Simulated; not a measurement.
# Cr2S2Tl, a composed functional: a self-consistent calculation at fixed positions

Program: an electronic-structure code (development build), plane waves with its own PAW datasets. The cell is a known structure type with other elements put in, at an estimated volume. It was generated, and needn't be a real material.

## Input

Lengths are in Å, energies in eV and positions fractional. Keys for the starting density, mixing and convergence are left out.

```yaml
crystal:
  lattice:
    - [0.0, 3.87271952, 0.0]
    - [3.87271952, 0.0, 0.0]
    - [1.93636026, 1.93636026, -6.52091673]
  atoms:
    - { symbol: Cr, position: [0.75, 0.25, 0.5] }
    - { symbol: Cr, position: [0.25, 0.75, 0.5] }
    - { symbol: S, position: [0.36, 0.36, 0.28] }
    - { symbol: S, position: [0.64, 0.64, 0.72] }
    - { symbol: Tl, position: [0.0, 0.0, 0.0] }
kpoints:
  mp_grid: { grid: [5, 5, 3], shift: [0.5, 0.5, 0.5] }
magnetization:
  spin_polarized: false
scf:
  occupations: { method: fermi_dirac }
  lower_state_search: "off"
hamiltonian:
  pseudopotentials: { kind: paw }
  xc: { exchange: { slater: 0.57, rpbe: 0.43 }, correlation: lyp }
basis:
  ecutwfc: 420
```

## Result

- Free energy: -19634.7905 eV per cell, -3926.9581 eV per atom (its zero depends on the PAW datasets)
- Energy extrapolated to zero smearing: -19634.6838 eV per cell
- Valence electrons: 53
- k-points at the start of the run: 24
- Spin: not polarised

Electrons near each atom are the smooth valence density's integral over a sphere (radii in Å: Cr 1.40, S 1.32, Tl 1.40). The spheres may overlap, only waves up to 11 Å⁻¹ are summed, and the values aren't ionic charges.

| Atom | Electrons |
|---|---|
| Cr 1 | 13.47 |
| Cr 2 | 13.47 |
| S 3 | 5.42 |
| S 4 | 5.42 |
| Tl 5 | 11.17 |

Long-wave Fourier components of the smooth valence density, as its integral over the cell times exp(-iG·r), in electrons:

| h k l | d, Å | Re | Im |
|---|---|---|---|
| 0 0 1 | 6.521 | -16.2 | 0.00 |
| 0 1 0 | 3.712 | 3.92 | 0.00 |
| 1 0 0 | 3.712 | 3.92 | 0.00 |
| 0 1 1 | 3.712 | 3.92 | 0.00 |
| 1 0 1 | 3.712 | 3.92 | 0.00 |
| 0 0 2 | 3.260 | 21.7 | 0.00 |
| 0 1 -1 | 2.892 | 10.8 | 0.00 |
| 1 0 -1 | 2.892 | 10.8 | 0.00 |
| 0 1 2 | 2.892 | 10.8 | 0.00 |
| 1 0 2 | 2.892 | 10.8 | 0.00 |
| 1 1 1 | 2.738 | -6.91 | 0.00 |
| 1 -1 0 | 2.738 | -6.91 | 0.00 |
| 1 1 0 | 2.525 | 21.4 | 0.00 |
| 1 1 2 | 2.525 | 21.4 | 0.00 |

This state isn't known to be the ground state.
